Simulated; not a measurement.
# Eu2Sn4Ir4, PBE +U: a self-consistent calculation at fixed positions

Program: an electronic-structure code (development build), plane waves with its own PAW datasets. The cell is a known structure type with other elements put in, at an estimated volume. It was generated, and needn't be a real material.

## Input

Lengths are in Å, energies in eV and positions fractional. Keys for the starting density, mixing and convergence are left out.

```yaml
crystal:
  lattice:
    - [4.32427107, 4.32427107, 0.0]
    - [6.4864071, 2.16213603, -5.36447443]
    - [2.16213603, 6.4864071, -5.36447443]
  atoms:
    - { symbol: Eu, position: [0.0, 0.0, 0.0] }
    - { symbol: Eu, position: [0.5, 0.5, 0.5] }
    - { symbol: Sn, position: [0.2478, 0.1261, 0.1261] }
    - { symbol: Sn, position: [0.7478, 0.6261, 0.6261] }
    - { symbol: Sn, position: [0.2522, 0.3739, 0.3739] }
    - { symbol: Sn, position: [0.7522, 0.8739, 0.8739] }
    - { symbol: Ir, position: [0.25, 0.0, 0.5] }
    - { symbol: Ir, position: [0.75, 0.5, 0.0] }
    - { symbol: Ir, position: [0.25, 0.5, 0.0] }
    - { symbol: Ir, position: [0.75, 0.0, 0.5] }
kpoints:
  mp_grid: { grid: [5, 4, 4], shift: [0.5, 0.0, 0.0] }
magnetization:
  spin_polarized: true
scf:
  occupations: { method: fermi_dirac }
hamiltonian:
  pseudopotentials: { kind: paw }
  xc: pbe
  hubbard:
    projectors: all-electron-ortho-atomic
    sites:
      - { species: Eu, l: f, u_eff: 5.62 }
      - { species: Ir, l: d, u_eff: 2.19 }
basis:
  ecutwfc: 420
```

## Result

- Free energy: -89366.9466 eV per cell, -8936.6947 eV per atom (its zero depends on the PAW datasets)
- Energy extrapolated to zero smearing: -89366.8842 eV per cell
- Valence electrons: 158
- k-points at the start of the run: 27
- Spin: collinear
- Total spin moment of the cell: about 14.2 μB

Electrons near each atom are the smooth valence density's integral over a sphere (radii in Å: Eu 1.40, Sn 1.40, Ir 1.40). The spheres may overlap, only waves up to 11 Å⁻¹ are summed, and the values aren't ionic charges. The spin moments are the program's own, from other spheres that don't overlap.

| Atom | Electrons | Spin moment, μB |
|---|---|---|
| Eu 1 | 14.90 | 6.94 |
| Eu 2 | 14.90 | 6.94 |
| Sn 3 | 12.80 | 0.00 |
| Sn 4 | 12.80 | 0.00 |
| Sn 5 | 12.80 | 0.00 |
| Sn 6 | 12.80 | 0.00 |
| Ir 7 | 16.22 | -0.01 |
| Ir 8 | 16.22 | -0.01 |
| Ir 9 | 16.22 | -0.01 |
| Ir 10 | 16.22 | -0.01 |

Long-wave Fourier components of the smooth valence density, as its integral over the cell times exp(-iG·r), in electrons:

| h k l | d, Å | Re | Im |
|---|---|---|---|
| 0 1 1 | 5.364 | -30.3 | 0.00 |
| 1 0 1 | 4.011 | -4.06 | 0.00 |
| 1 1 0 | 4.011 | -4.06 | 0.00 |
| 1 1 2 | 4.011 | -4.06 | 0.00 |
| 1 2 1 | 4.011 | -4.06 | 0.00 |
| 0 1 -1 | 3.058 | 12.2 | 0.00 |
| 2 2 2 | 3.058 | 12.2 | 0.00 |
| 1 0 -1 | 2.756 | 39.8 | 0.00 |
| 1 2 3 | 2.756 | 39.8 | 0.00 |
| 1 -1 0 | 2.756 | 39.8 | 0.00 |
| 1 3 2 | 2.756 | 39.8 | 0.00 |
| 0 2 2 | 2.682 | 23.1 | 0.00 |
| 0 0 2 | 2.656 | 52.1 | 0.00 |
| 0 2 0 | 2.656 | 52.1 | 0.00 |

This state isn't known to be the ground state.
